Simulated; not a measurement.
# Ca3Li3HgPb2, a composed functional +U: a self-consistent calculation at fixed positions

Program: an electronic-structure code (development build), plane waves with its own PAW datasets. The cell is a crystal's, with a point defect. It was generated, and needn't be a real material.

## Input

Lengths are in Å, energies in eV and positions fractional. Keys for the starting density, mixing and convergence are left out.

```yaml
crystal:
  lattice:
    - [2.37955, 4.165684, -0.067879]
    - [-2.523967, 4.249063, -0.117067]
    - [0.109584, -0.237886, 11.576431]
  atoms:
    - { symbol: Ca, position: [0.959336, 0.010815, 0.334191] }
    - { symbol: Ca, position: [0.091244, 0.979203, 0.695888] }
    - { symbol: Ca, position: [0.025669, 0.030896, 0.997223] }
    - { symbol: Li, position: [0.689205, 0.715952, 0.191799] }
    - { symbol: Li, position: [0.669836, 0.67653, 0.786899] }
    - { symbol: Li, position: [0.355094, 0.340973, 0.499377] }
    - { symbol: Hg, position: [0.295313, 0.284135, 0.14008] }
    - { symbol: Pb, position: [0.296448, 0.352761, 0.843223] }
    - { symbol: Pb, position: [0.636486, 0.673632, 0.511121] }
kpoints:
  mp_grid: { grid: [4, 4, 2], shift: [0.0, 0.0, 0.0] }
magnetization:
  spin_polarized: false
scf:
  occupations: { method: fermi_dirac }
  lower_state_search: "off"
hamiltonian:
  pseudopotentials: { kind: paw }
  xc: { exchange: { b88: 0.89, pbe: 0.11 }, correlation: lyp }
  hubbard:
    projectors: all-electron-ortho-atomic
    sites: [{ species: Hg, l: d, u_eff: 4.46 }]
basis:
  ecutwfc: 420
```

## Result

- Free energy: -43779.9660 eV per cell, -4864.4407 eV per atom (its zero depends on the PAW datasets)
- Energy extrapolated to zero smearing: -43779.8728 eV per cell
- Valence electrons: 87
- k-points at the start of the run: 20
- Spin: not polarised

Electrons near each atom are the smooth valence density's integral over a sphere (radii in Å: Ca 1.40, Li 1.40, Hg 1.40, Pb 1.40). The spheres may overlap, only waves up to 11 Å⁻¹ are summed, and the values aren't ionic charges.

| Atom | Electrons |
|---|---|
| Ca 1 | 8.37 |
| Ca 2 | 8.50 |
| Ca 3 | 8.47 |
| Li 4 | 2.68 |
| Li 5 | 2.73 |
| Li 6 | 2.69 |
| Hg 7 | 18.67 |
| Pb 8 | 12.23 |
| Pb 9 | 12.18 |

Eigenvalues of the Hubbard occupation matrices (for one spin):

- Hg 7 5d: 0.99 1.00 1.00 1.00 1.00

Long-wave Fourier components of the smooth valence density, as its integral over the cell times exp(-iG·r), in electrons:

| h k l | d, Å | Re | Im |
|---|---|---|---|
| 0 0 1 | 11.567 | 6.71 | -1.77 |
| 0 0 2 | 5.783 | -0.03 | -6.29 |
| 0 1 0 | 4.297 | 4.40 | -13.1 |
| 1 1 0 | 4.203 | -7.27 | 1.05 |
| 1 0 0 | 4.173 | 2.65 | -17.9 |
| 0 1 -1 | 4.078 | 7.81 | -18.4 |
| 1 1 -1 | 4.005 | -11.6 | 7.14 |
| 0 1 1 | 3.979 | -5.74 | -23.2 |
| 1 0 -1 | 3.932 | 3.33 | -19.5 |
| 1 0 1 | 3.919 | 5.33 | -19.3 |
| 1 1 1 | 3.898 | -3.07 | 18.7 |
| 0 0 3 | 3.856 | -18.0 | -7.45 |
| 0 1 -2 | 3.513 | 1.41 | 6.40 |
| 1 1 -2 | 3.470 | 4.82 | -18.7 |

This state isn't known to be the ground state.
